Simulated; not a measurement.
# Nd2Cu2Si2, PBE: a self-consistent calculation at fixed positions

Program: an electronic-structure code (development build), plane waves with its own PAW datasets. The cell is a slab in vacuum. It was generated, and needn't be a real material.

## Input

Lengths are in Å, energies in eV and positions fractional. Keys for the starting density, mixing and convergence are left out.

```yaml
crystal:
  lattice:
    - [4.273549, 0.0, 0.0]
    - [-2.118239, 3.628854, 0.0]
    - [0.0, 0.0, 17.138097]
  atoms:
    - { symbol: Nd, position: [0.027149, 0.016901, 0.057248], spin: 3.0 }
    - { symbol: Nd, position: [0.019242, 0.975546, 0.279643], spin: 3.0 }
    - { symbol: Cu, position: [0.3343, 0.64942, 0.167121], spin: 1.0 }
    - { symbol: Cu, position: [0.675766, 0.323366, 0.397668], spin: 1.0 }
    - { symbol: Si, position: [0.341707, 0.675033, 0.397307], spin: 0.0 }
    - { symbol: Si, position: [0.69297, 0.33398, 0.172706], spin: 0.0 }
kpoints:
  mp_grid: { grid: [5, 5, 1], shift: [0.5, 0.5, 0.0] }
magnetization:
  spin_polarized: true
scf:
  occupations: { method: fermi_dirac }
hamiltonian:
  pseudopotentials: { kind: paw }
  xc: pbe
basis:
  ecutwfc: 420
```

## Result

- Free energy: -29184.6782 eV per cell, -4864.1130 eV per atom (its zero depends on the PAW datasets)
- Energy extrapolated to zero smearing: -29184.5009 eV per cell
- Valence electrons: 74
- k-points at the start of the run: 13
- Spin: collinear
- Total spin moment of the cell: about 7.7 μB

Electrons near each atom are the smooth valence density's integral over a sphere (radii in Å: Nd 1.40, Cu 1.40, Si 1.40). The spheres may overlap, only waves up to 11 Å⁻¹ are summed, and the values aren't ionic charges. The spin moments are the program's own, from other spheres that don't overlap.

| Atom | Electrons | Spin moment, μB |
|---|---|---|
| Nd 1 | 11.54 | 3.54 |
| Nd 2 | 11.56 | 3.20 |
| Cu 3 | 18.72 | 0.00 |
| Cu 4 | 18.51 | 0.02 |
| Si 5 | 3.17 | 0.03 |
| Si 6 | 3.45 | -0.02 |

Long-wave Fourier components of the smooth valence density, as the integral over the cell of the density times exp(-iG·r), in electrons:

| h k l | d, Å | Re | Im |
|---|---|---|---|
| 0 0 1 | 17.138 | 3.16 | -51.5 |
| 0 0 2 | 8.569 | -7.42 | -1.60 |
| 0 0 3 | 5.713 | -2.34 | -19.0 |
| 0 0 4 | 4.285 | -16.7 | 10.8 |
| 1 0 0 | 3.691 | -0.40 | -1.68 |
| 1 -1 0 | 3.674 | -1.70 | -0.80 |
| 0 1 0 | 3.629 | -1.86 | -1.01 |
| 1 0 1 | 3.608 | 3.77 | -15.6 |
| 1 0 -1 | 3.608 | 12.2 | -18.7 |
| 1 -1 1 | 3.593 | 12.8 | 17.4 |
| 1 -1 -1 | 3.593 | 8.19 | 13.3 |
| 0 1 1 | 3.550 | 9.96 | 17.5 |
| 0 1 -1 | 3.550 | 3.94 | 11.8 |
| 0 0 5 | 3.428 | 17.7 | 3.58 |

This state isn't known to be the ground state. An open f shell has many self-consistent states, and a run often ends in a higher one.
